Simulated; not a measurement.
# LaHg2, PBE: a self-consistent calculation at fixed positions

Program: an electronic-structure code (development build), plane waves with its own PAW datasets. The cell is a crystal's, with a point defect. It was generated, and needn't be a real material.

## Input

Lengths are in Å, energies in eV and positions fractional. Keys for the starting density, mixing and convergence are left out.

```yaml
crystal:
  lattice:
    - [5.029282, 0.039025, -0.092289]
    - [-2.480844, 4.249513, 0.122175]
    - [-0.067914, 0.064606, 3.635083]
  atoms:
    - { symbol: La, position: [0.325399, 0.636307, 0.427753] }
    - { symbol: Hg, position: [0.696638, 0.322882, 0.546262] }
    - { symbol: Hg, position: [0.965675, 0.03129, 0.016704] }
kpoints:
  mp_grid: { grid: [4, 4, 5], shift: [0.0, 0.0, 0.5] }
magnetization:
  spin_polarized: false
scf:
  occupations: { method: gaussian, width: 0.0137 }
  lower_state_search: "off"
hamiltonian:
  pseudopotentials: { kind: paw }
  xc: pbe
basis:
  ecutwfc: 420
```

## Result

- Free energy: -33877.1111 eV per cell, -11292.3704 eV per atom (its zero depends on the PAW datasets)
- Energy extrapolated to zero smearing: -33877.1110 eV per cell
- Valence electrons: 51
- k-points at the start of the run: 42
- Spin: not polarised

Electrons near each atom are the smooth valence density's integral over a sphere (radii in Å: La 1.40, Hg 1.40). The spheres may overlap, only waves up to 11 Å⁻¹ are summed, and the values aren't ionic charges.

| Atom | Electrons |
|---|---|
| La 1 | 8.35 |
| Hg 2 | 18.75 |
| Hg 3 | 18.64 |

Long-wave Fourier components of the smooth valence density, as its integral over the cell times exp(-iG·r), in electrons:

| h k l | d, Å | Re | Im |
|---|---|---|---|
| 1 0 0 | 4.363 | 7.27 | 12.5 |
| 1 -1 0 | 4.300 | 1.02 | 1.04 |
| 0 1 0 | 4.267 | 4.24 | -12.3 |
| 0 0 1 | 3.631 | -4.24 | 0.25 |
| 1 -1 -1 | 2.846 | 15.7 | 12.8 |
| 0 1 1 | 2.816 | 22.5 | 3.73 |
| 1 0 -1 | 2.811 | 20.8 | -3.73 |
| 1 0 1 | 2.772 | 12.1 | -6.90 |
| 0 1 -1 | 2.717 | 14.1 | 6.98 |
| 1 -1 1 | 2.708 | 23.2 | 6.71 |
| 2 -1 0 | 2.513 | 20.8 | 1.42 |
| 1 1 0 | 2.493 | 23.3 | -0.44 |
| 1 -2 0 | 2.458 | 20.7 | 1.78 |
| 2 0 0 | 2.181 | 0.00 | -0.23 |

This state isn't known to be the ground state.
